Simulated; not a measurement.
# Se4VSn2, ωPBEh: a self-consistent calculation at fixed positions

Program: an electronic-structure code (development build), plane waves with its own PAW datasets. The cell is a known structure type with other elements put in, at an estimated volume. It was generated, and needn't be a real material.

## Input

Lengths are in Å, energies in eV and positions fractional. Keys for the starting density, mixing and convergence are left out.

```yaml
crystal:
  lattice:
    - [0.0, 3.535039, 0.0]
    - [6.498747, 0.0, 0.0]
    - [-2.925769, 1.767519, -6.365997]
  atoms:
    - { symbol: Se, position: [0.3675, 0.9726, 0.265] }
    - { symbol: Se, position: [0.6325, 0.0274, 0.735] }
    - { symbol: V, position: [0.0, 0.0, 0.0] }
    - { symbol: Se, position: [0.8938, 0.4493, 0.2124] }
    - { symbol: Se, position: [0.1062, 0.5507, 0.7876] }
    - { symbol: Sn, position: [0.2561, 0.6904, 0.4878] }
    - { symbol: Sn, position: [0.7439, 0.3096, 0.5122] }
kpoints:
  mp_grid: { grid: [4, 2, 2], shift: [0, 0, 0] }
magnetization:
  spin_polarized: false
scf:
  occupations: { method: cold, width: 0.0139 }
hamiltonian:
  pseudopotentials: { kind: paw }
  xc: wpbeh
basis:
  ecutwfc: 420
```

## Result

The hybrid ran on the mesh above. Its free energy and density were then corrected to a 5×3×3 mesh, by adding the change that a PBE run showed between the two meshes.

- Free energy: -36842.8629 eV per cell, -5263.2661 eV per atom (its zero depends on the PAW datasets)
- Valence electrons: 105
- k-points at the start of the run: 12
- Spin: not polarised

Electrons near each atom are the smooth valence density's integral over a sphere (radii in Å: Se 1.40, V 1.40, Sn 1.40). The spheres may overlap, only waves up to 11 Å⁻¹ are summed, and the values aren't ionic charges.

| Atom | Electrons |
|---|---|
| Se 1 | 15.14 |
| Se 2 | 15.14 |
| V 3 | 11.97 |
| Se 4 | 15.19 |
| Se 5 | 15.19 |
| Sn 6 | 12.40 |
| Sn 7 | 12.40 |

Long-wave Fourier components of the smooth valence density, as its integral over the cell times exp(-iG·r), in electrons:

| h k l | d, Å | Re | Im |
|---|---|---|---|
| 0 0 1 | 6.366 | -8.40 | 0.00 |
| 0 1 0 | 5.905 | 3.76 | 0.00 |
| 0 1 -1 | 5.667 | 12.9 | 0.00 |
| 0 1 1 | 3.638 | 6.56 | 0.00 |
| 0 1 -2 | 3.472 | 6.34 | 0.00 |
| 1 0 0 | 3.406 | 10.9 | 0.00 |
| 1 0 1 | 3.406 | 10.9 | 0.00 |
| 0 2 -1 | 3.245 | 3.66 | 0.00 |
| 0 0 2 | 3.183 | -17.0 | 0.00 |
| 1 1 0 | 3.104 | 0.05 | 0.00 |
| 1 -1 1 | 3.104 | 0.08 | 0.00 |
| 0 2 0 | 2.953 | 34.0 | 0.00 |
| 0 2 -2 | 2.834 | -43.6 | 0.00 |
| 1 1 1 | 2.817 | -42.3 | 0.00 |

This state isn't known to be the ground state.
